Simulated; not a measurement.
# CoCl2, PBE0: a self-consistent calculation at fixed positions

Program: an electronic-structure code (development build), plane waves with its own PAW datasets. The cell is a known structure type with other elements put in, at an estimated volume. It was generated, and needn't be a real material.

## Input

Lengths are in Å, energies in eV and positions fractional. Keys for the starting density, mixing and convergence are left out.

```yaml
crystal:
  lattice:
    - [3.50379072, 0.0, 0.0]
    - [-1.75189585, 3.03437412, 0.0]
    - [0.0, -2.02291246, 5.71438387]
  atoms:
    - { symbol: Co, position: [0.0, 0.0, 0.0], spin: 3.0 }
    - { symbol: Cl, position: [0.25, 0.5, 0.75] }
    - { symbol: Cl, position: [0.75, 0.5, 0.25] }
kpoints:
  mp_grid: { grid: [2, 2, 1], shift: [0, 0, 0] }
magnetization:
  spin_polarized: true
scf:
  occupations: { method: cold, width: 0.0144 }
hamiltonian:
  pseudopotentials: { kind: paw }
  xc: pbe0
basis:
  ecutwfc: 420
```

## Result

The hybrid ran on the mesh above. Its free energy and density were then corrected to a 6×6×3 mesh, by adding the change that a PBE run showed between the two meshes.

- Free energy: -7288.5917 eV per cell, -2429.5306 eV per atom (its zero depends on the PAW datasets)
- Valence electrons: 31
- Spin: collinear
- Total spin moment of the cell: about 3.0 μB

Electrons near each atom are the smooth valence density's integral over a sphere (radii in Å: Co 1.39, Cl 1.28). The spheres may overlap, only waves up to 11 Å⁻¹ are summed, and the values aren't ionic charges. The spin moments are the program's own, from other spheres that don't overlap.

| Atom | Electrons | Spin moment, μB |
|---|---|---|
| Co 1 | 16.04 | 2.68 |
| Cl 2 | 6.28 | 0.12 |
| Cl 3 | 6.28 | 0.12 |

Long-wave Fourier components of the smooth valence density, as its integral over the cell times exp(-iG·r), in electrons:

| h k l | d, Å | Re | Im |
|---|---|---|---|
| 0 0 1 | 5.714 | 15.2 | 0.00 |
| 0 1 -1 | 2.988 | 12.3 | 0.00 |
| 1 -1 0 | 2.988 | 12.3 | 0.00 |
| 1 0 0 | 2.988 | 12.3 | 0.00 |
| 1 -1 1 | 2.860 | 5.56 | 0.00 |
| 0 1 0 | 2.860 | 5.56 | 0.00 |
| 1 0 -1 | 2.860 | 5.56 | 0.00 |
| 0 0 2 | 2.857 | 5.64 | 0.00 |
| 0 1 -2 | 2.477 | 16.2 | 0.00 |
| 1 0 1 | 2.477 | 16.2 | 0.00 |
| 1 -1 -1 | 2.477 | 16.2 | 0.00 |
| 0 1 1 | 2.272 | 10.5 | 0.00 |
| 1 0 -2 | 2.272 | 10.5 | 0.00 |
| 1 -1 2 | 2.272 | 10.5 | 0.00 |

This state isn't known to be the ground state.
